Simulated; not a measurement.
# Nb3N3, a composed functional: a self-consistent calculation at fixed positions

Program: an electronic-structure code (development build), plane waves with its own PAW datasets. The cell is a known structure type with other elements put in, at an estimated volume. It was generated, and needn't be a real material.

## Input

Lengths are in Å, energies in eV and positions fractional. Keys for the starting density, mixing and convergence are left out.

```yaml
crystal:
  lattice:
    - [2.614601, 4.528619, 0.0]
    - [-2.614601, 4.528619, 0.0]
    - [0.0, 0.0, 2.93279]
  atoms:
    - { symbol: Nb, position: [0.0, 0.0, 0.0], spin: 1.0 }
    - { symbol: "N", position: [0.5, 0.5, 0.0] }
    - { symbol: "N", position: [0.5, 0.0, 0.0] }
    - { symbol: "N", position: [0.0, 0.5, 0.0] }
    - { symbol: Nb, position: [0.3333, 0.3334, 0.5], spin: 1.0 }
    - { symbol: Nb, position: [0.6666, 0.6667, 0.5], spin: 1.0 }
kpoints:
  mp_grid: { grid: [2, 2, 4], shift: [0, 0, 0] }
magnetization:
  spin_polarized: true
scf:
  occupations: { method: fermi_dirac, width: 0.0154 }
hamiltonian:
  pseudopotentials: { kind: paw }
  xc:
    exchange: hjs_pbesol
    correlation: pbesol
    exx: { coeff: 0.16, omega: 0.296 }
basis:
  ecutwfc: 420
```

## Result

The hybrid ran on the mesh above. Its free energy and density were then corrected to a 4×4×6 mesh, by adding the change that a PBEsol run showed between the two meshes.

- Free energy: -14664.0310 eV per cell, -2444.0052 eV per atom (its zero depends on the PAW datasets)
- Valence electrons: 54
- k-points at the start of the run: 9
- Spin: collinear, with every site's spin moment under 0.01 μB

Electrons near each atom are the smooth valence density's integral over a sphere (radii in Å: Nb 1.40, N 1.02). The spheres may overlap, only waves up to 11 Å⁻¹ are summed, and the values aren't ionic charges.

| Atom | Electrons |
|---|---|
| Nb 1 | 11.11 |
| N 2 | 5.09 |
| N 3 | 5.09 |
| N 4 | 5.09 |
| Nb 5 | 11.95 |
| Nb 6 | 11.95 |

Long-wave Fourier components of the smooth valence density, as its integral over the cell times exp(-iG·r), in electrons:

| h k l | d, Å | Re | Im |
|---|---|---|---|
| 0 1 0 | 4.529 | -4.15 | 0.00 |
| 1 0 0 | 4.529 | -4.15 | 0.00 |
| 1 1 0 | 4.529 | -4.14 | 0.00 |
| 0 0 1 | 2.933 | 3.27 | 0.00 |
| 1 -1 0 | 2.615 | 14.1 | 0.01 |
| 1 2 0 | 2.615 | 14.1 | 0.00 |
| 2 1 0 | 2.615 | 14.1 | 0.00 |
| 0 1 1 | 2.462 | 7.43 | 0.00 |
| 0 1 -1 | 2.462 | 7.43 | 0.00 |
| 1 0 1 | 2.462 | 7.43 | 0.00 |
| 1 0 -1 | 2.462 | 7.43 | 0.00 |
| 1 1 1 | 2.462 | 7.43 | 0.00 |
| 1 1 -1 | 2.462 | 7.43 | 0.00 |
| 0 2 0 | 2.264 | 7.67 | 0.00 |

This state isn't known to be the ground state.
